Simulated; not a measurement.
# H3LiTm, a composed functional: a self-consistent calculation at fixed positions

Program: an electronic-structure code (development build), plane waves with its own PAW datasets. The cell is a known structure type with other elements put in, at an estimated volume. It was generated, and needn't be a real material.

## Input

Lengths are in Å, energies in eV and positions fractional. Keys for the starting density, mixing and convergence are left out.

```yaml
crystal:
  lattice:
    - [3.642356, 0.0, 0.0]
    - [0.0, 3.642356, 0.0]
    - [0.0, 0.0, 3.642356]
  atoms:
    - { symbol: H, position: [0.5, 0.0, 0.0] }
    - { symbol: H, position: [0.0, 0.5, 0.0] }
    - { symbol: H, position: [0.0, 0.0, 0.5] }
    - { symbol: Li, position: [0.0, 0.0, 0.0] }
    - { symbol: Tm, position: [0.5, 0.5, 0.5], spin: 2.0 }
kpoints:
  mp_grid: { grid: [5, 5, 5], shift: [0, 0, 0] }
magnetization:
  spin_polarized: true
scf:
  occupations: { method: fermi_dirac, width: 0.0737 }
hamiltonian:
  pseudopotentials: { kind: paw }
  xc: { preset: r2scan0, exx: 0.365 }
basis:
  ecutwfc: 500
```

## Result

- Free energy: -13171.0995 eV per cell, -2634.2199 eV per atom (its zero depends on the PAW datasets)
- Energy extrapolated to zero smearing: -13171.0995 eV per cell
- Valence electrons: 29
- k-points at the start of the run: 10
- Spin: collinear
- Total spin moment of the cell: about 1.0 μB

Electrons near each atom are the smooth valence density's integral over a sphere (radii in Å: H 0.66, Li 1.40, Tm 1.40). The spheres may overlap, only waves up to 11 Å⁻¹ are summed, and the values aren't ionic charges. The spin moments are the program's own, from other spheres that don't overlap.

| Atom | Electrons | Spin moment, μB |
|---|---|---|
| H 1 | 0.67 | 0.00 |
| H 2 | 0.67 | 0.00 |
| H 3 | 0.67 | 0.00 |
| Li 4 | 3.44 | 0.00 |
| Tm 5 | 20.84 | 1.01 |

Long-wave Fourier components of the smooth valence density, as its integral over the cell times exp(-iG·r), in electrons:

| h k l | d, Å | Re | Im |
|---|---|---|---|
| 0 0 1 | 3.642 | -14.5 | 0.00 |
| 0 1 0 | 3.642 | -14.5 | 0.00 |
| 1 0 0 | 3.642 | -14.5 | 0.00 |
| 0 1 1 | 2.575 | 15.6 | 0.00 |
| 0 1 -1 | 2.575 | 15.6 | 0.00 |
| 1 0 1 | 2.575 | 15.6 | 0.00 |
| 1 0 -1 | 2.575 | 15.6 | 0.00 |
| 1 1 0 | 2.575 | 15.6 | 0.00 |
| 1 -1 0 | 2.575 | 15.6 | 0.00 |
| 1 1 1 | 2.103 | -12.5 | 0.00 |
| 1 1 -1 | 2.103 | -12.5 | 0.00 |
| 1 -1 1 | 2.103 | -12.5 | 0.00 |
| 1 -1 -1 | 2.103 | -12.5 | 0.00 |
| 0 0 2 | 1.821 | 13.4 | 0.00 |

This state isn't known to be the ground state. A hybrid can settle in a wrong state on a partly filled d or f shell, so these values are doubtful.
